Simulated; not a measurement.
# Pb7Se3I4F4, a composed functional: a self-consistent calculation at fixed positions

Program: an electronic-structure code (development build), plane waves with its own PAW datasets. The cell is a stack of two films. It was generated, and needn't be a real material.

## Input

Lengths are in Å, energies in eV and positions fractional. Keys for the starting density, mixing and convergence are left out.

```yaml
crystal:
  lattice:
    - [4.269242, 0.052255, 0.00395]
    - [-0.052255, -4.213076, -0.045299]
    - [0.025273, 0.289843, 27.108053]
  atoms:
    - { symbol: Pb, position: [0.896151, 0.105019, 0.059419] }
    - { symbol: Pb, position: [0.399944, 0.631626, 0.169909] }
    - { symbol: Pb, position: [0.899681, 0.114957, 0.285856] }
    - { symbol: Se, position: [0.36971, 0.643137, 0.061455] }
    - { symbol: Se, position: [0.909566, 0.131266, 0.165072] }
    - { symbol: Se, position: [0.357843, 0.613432, 0.282846] }
    - { symbol: Pb, position: [0.181104, 0.075116, 0.5645] }
    - { symbol: Pb, position: [0.213349, 0.057106, 0.880967] }
    - { symbol: Pb, position: [0.698751, 0.60239, 0.457514] }
    - { symbol: Pb, position: [0.673648, 0.624698, 0.773872] }
    - { symbol: I, position: [0.16699, 0.07301, 0.408406] }
    - { symbol: I, position: [0.19293, 0.049685, 0.718633] }
    - { symbol: I, position: [0.662475, 0.611035, 0.616263] }
    - { symbol: I, position: [0.681813, 0.627982, 0.933664] }
    - { symbol: F, position: [0.169787, 0.582937, 0.511149] }
    - { symbol: F, position: [0.107579, 0.599255, 0.829111] }
    - { symbol: F, position: [0.68703, 0.078245, 0.50714] }
    - { symbol: F, position: [0.644704, 0.090354, 0.830515] }
kpoints:
  mp_grid: { grid: [4, 4, 1], shift: [0.5, 0.0, 0.0] }
magnetization:
  spin_polarized: false
scf:
  occupations: { method: gaussian, width: 0.0947 }
  lower_state_search: "off"
hamiltonian:
  pseudopotentials: { kind: paw }
  xc: { exchange: rpw86, correlation: lyp }
total_charge: -2
basis:
  ecutwfc: 420
```

## Result

- Free energy: -133833.1503 eV per cell, -7435.1750 eV per atom (its zero depends on the PAW datasets)
- Energy extrapolated to zero smearing: -133833.1354 eV per cell
- Valence electrons: 244
- k-points at the start of the run: 8
- Spin: not polarised

Electrons near each atom are the smooth valence density's integral over a sphere (radii in Å: Pb 1.40, Se 1.40, I 1.40, F 0.96). The spheres may overlap, only waves up to 11 Å⁻¹ are summed, and the values aren't ionic charges.

| Atom | Electrons |
|---|---|
| Pb 1 | 11.99 |
| Pb 2 | 11.99 |
| Pb 3 | 11.98 |
| Se 4 | 15.10 |
| Se 5 | 15.11 |
| Se 6 | 15.07 |
| Pb 7 | 11.86 |
| Pb 8 | 11.91 |
| Pb 9 | 11.90 |
| Pb 10 | 11.88 |
| I 11 | 15.19 |
| I 12 | 15.18 |
| I 13 | 15.19 |
| I 14 | 15.18 |
| F 15 | 6.69 |
| F 16 | 6.70 |
| F 17 | 6.69 |
| F 18 | 6.70 |

Long-wave Fourier components of the smooth valence density, as its integral over the cell times exp(-iG·r), in electrons:

| h k l | d, Å | Re | Im |
|---|---|---|---|
| 0 0 1 | 27.103 | 0.39 | -2.57 |
| 0 0 2 | 13.552 | -0.43 | -3.91 |
| 0 0 3 | 9.034 | -27.8 | -0.90 |
| 0 0 4 | 6.776 | 0.76 | -11.6 |
| 0 0 5 | 5.421 | -14.3 | -10.5 |
| 0 0 6 | 4.517 | -23.1 | 7.42 |
| 1 0 0 | 4.268 | 0.89 | -6.39 |
| 1 0 1 | 4.217 | -13.3 | -0.58 |
| 1 0 -1 | 4.215 | 2.57 | 13.1 |
| 0 1 0 | 4.211 | 7.60 | 17.0 |
| 0 1 -1 | 4.175 | 1.93 | 5.56 |
| 0 1 1 | 4.148 | -14.3 | 8.20 |
| 1 0 2 | 4.073 | -0.04 | 11.4 |
| 1 0 -2 | 4.069 | -5.25 | 7.57 |

This state isn't known to be the ground state.
